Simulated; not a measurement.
# Na6Al2P4, a composed functional: a self-consistent calculation at fixed positions

Program: an electronic-structure code (development build), plane waves with its own PAW datasets. The cell is a slab in vacuum. It was generated, and needn't be a real material.

## Input

Lengths are in Å, energies in eV and positions fractional. Keys for the starting density, mixing and convergence are left out.

```yaml
crystal:
  lattice:
    - [6.013624, 0.0, 0.0]
    - [2.904985, -7.266836, 0.0]
    - [0.0, 0.0, 14.674586]
  atoms:
    - { symbol: Na, position: [0.188258, 0.132987, 0.119803] }
    - { symbol: Na, position: [0.679285, 0.118601, 0.125796] }
    - { symbol: Al, position: [0.057428, 0.335046, 0.32301] }
    - { symbol: Al, position: [0.557445, 0.316454, 0.330419] }
    - { symbol: P, position: [0.672752, 0.602978, 0.363375] }
    - { symbol: P, position: [0.918406, 0.088329, 0.293757] }
    - { symbol: P, position: [0.602035, 0.84105, 0.032] }
    - { symbol: P, position: [0.289757, 0.399494, 0.195161] }
    - { symbol: Na, position: [0.495418, 0.937542, 0.334369] }
    - { symbol: Na, position: [0.131264, 0.722918, 0.321505] }
    - { symbol: Na, position: [0.708044, 0.567574, 0.17239] }
    - { symbol: Na, position: [0.135036, 0.683792, 0.075204] }
kpoints:
  mp_grid: { grid: [3, 3, 1], shift: [0.0, 0.0, 0.0] }
magnetization:
  spin_polarized: false
scf:
  occupations: { method: fermi_dirac }
  lower_state_search: "off"
hamiltonian:
  pseudopotentials: { kind: paw }
  xc: { exchange: r2scan, correlation: pbe }
basis:
  ecutwfc: 500
```

## Result

- Free energy: -13051.1018 eV per cell, -1087.5918 eV per atom (its zero depends on the PAW datasets)
- Energy extrapolated to zero smearing: -13050.9674 eV per cell
- Valence electrons: 80
- k-points at the start of the run: 5
- Spin: not polarised

Electrons near each atom are the smooth valence density's integral over a sphere (radii in Å: Na 1.40, Al 1.40, P 1.39). The spheres may overlap, only waves up to 11 Å⁻¹ are summed, and the values aren't ionic charges.

| Atom | Electrons |
|---|---|
| Na 1 | 8.30 |
| Na 2 | 8.35 |
| Al 3 | 1.97 |
| Al 4 | 2.02 |
| P 5 | 4.40 |
| P 6 | 4.59 |
| P 7 | 4.12 |
| P 8 | 4.55 |
| Na 9 | 8.31 |
| Na 10 | 8.25 |
| Na 11 | 8.28 |
| Na 12 | 8.21 |

Long-wave Fourier components of the smooth valence density, as the integral over the cell of the density times exp(-iG·r), in electrons:

| h k l | d, Å | Re | Im |
|---|---|---|---|
| 0 0 1 | 14.675 | 15.6 | -58.3 |
| 0 0 2 | 7.337 | -14.9 | -10.8 |
| 0 1 0 | 7.267 | 4.04 | 8.32 |
| 0 1 1 | 6.512 | 5.15 | -3.33 |
| 0 1 -1 | 6.512 | -1.24 | -0.06 |
| 1 0 0 | 5.584 | -2.52 | -0.45 |
| 1 1 0 | 5.529 | -3.66 | 1.19 |
| 1 0 1 | 5.219 | 1.95 | 0.32 |
| 1 0 -1 | 5.219 | 1.95 | -2.58 |
| 1 1 1 | 5.174 | -1.76 | 5.26 |
| 1 1 -1 | 5.174 | -1.63 | 2.80 |
| 0 1 2 | 5.163 | -7.58 | 4.88 |
| 0 1 -2 | 5.163 | 12.7 | 2.24 |
| 0 0 3 | 4.891 | 6.66 | -15.7 |

This state isn't known to be the ground state.
